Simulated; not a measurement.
# Ce2Ru4, r2SCAN: a self-consistent calculation at fixed positions

Program: an electronic-structure code (development build), plane waves with its own PAW datasets. The cell is strained, with displaced atoms. It was generated, and needn't be a real material.

## Input

Lengths are in Å, energies in eV and positions fractional. Keys for the starting density, mixing and convergence are left out.

```yaml
crystal:
  lattice:
    - [0.087309, 3.9207, 3.840289]
    - [3.912354, 0.053309, 3.874288]
    - [3.885389, 3.927735, 0.080274]
  atoms:
    - { symbol: Ce, position: [0.0321, 0.980857, 0.984482] }
    - { symbol: Ce, position: [0.23331, 0.273492, 0.260918] }
    - { symbol: Ru, position: [0.6327, 0.617249, 0.635883] }
    - { symbol: Ru, position: [0.135182, 0.622624, 0.646097] }
    - { symbol: Ru, position: [0.617878, 0.604898, 0.145503] }
    - { symbol: Ru, position: [0.593462, 0.142151, 0.636884] }
kpoints:
  mp_grid: { grid: [4, 4, 4], shift: [0.5, 0.0, 0.0] }
magnetization:
  spin_polarized: false
scf:
  occupations: { method: fermi_dirac }
  lower_state_search: standard
hamiltonian:
  pseudopotentials: { kind: paw }
  xc: r2scan
basis:
  ecutwfc: 500
```

## Result

- Free energy: -36743.4190 eV per cell, -6123.9032 eV per atom (its zero depends on the PAW datasets)
- Energy extrapolated to zero smearing: -36743.2625 eV per cell
- Valence electrons: 88
- k-points at the start of the run: 32
- Spin: not polarised

Electrons near each atom are the smooth valence density's integral over a sphere (radii in Å: Ce 1.40, Ru 1.40). The spheres may overlap, only waves up to 11 Å⁻¹ are summed, and the values aren't ionic charges.

| Atom | Electrons |
|---|---|
| Ce 1 | 9.42 |
| Ce 2 | 9.42 |
| Ru 3 | 15.17 |
| Ru 4 | 15.21 |
| Ru 5 | 15.18 |
| Ru 6 | 15.20 |

Long-wave Fourier components of the smooth valence density, as its integral over the cell times exp(-iG·r), in electrons:

| h k l | d, Å | Re | Im |
|---|---|---|---|
| 1 1 1 | 4.538 | -9.85 | -9.65 |
| 0 1 0 | 4.456 | -14.1 | 8.64 |
| 0 0 1 | 4.413 | -9.50 | 12.3 |
| 1 0 0 | 4.402 | -11.8 | 6.39 |
| 1 0 1 | 3.897 | 3.34 | -1.05 |
| 0 1 1 | 3.854 | 0.54 | 2.69 |
| 1 1 0 | 3.816 | 1.49 | -0.15 |
| 1 1 2 | 2.761 | 7.14 | -1.52 |
| 1 2 1 | 2.752 | 7.13 | 0.56 |
| 2 1 1 | 2.742 | 7.49 | 5.14 |
| 1 -1 0 | 2.719 | 7.38 | -3.79 |
| 0 1 -1 | 2.711 | 7.39 | 0.17 |
| 1 0 -1 | 2.672 | 6.65 | -0.06 |
| 2 1 2 | 2.367 | 8.69 | -16.9 |

This state isn't known to be the ground state.
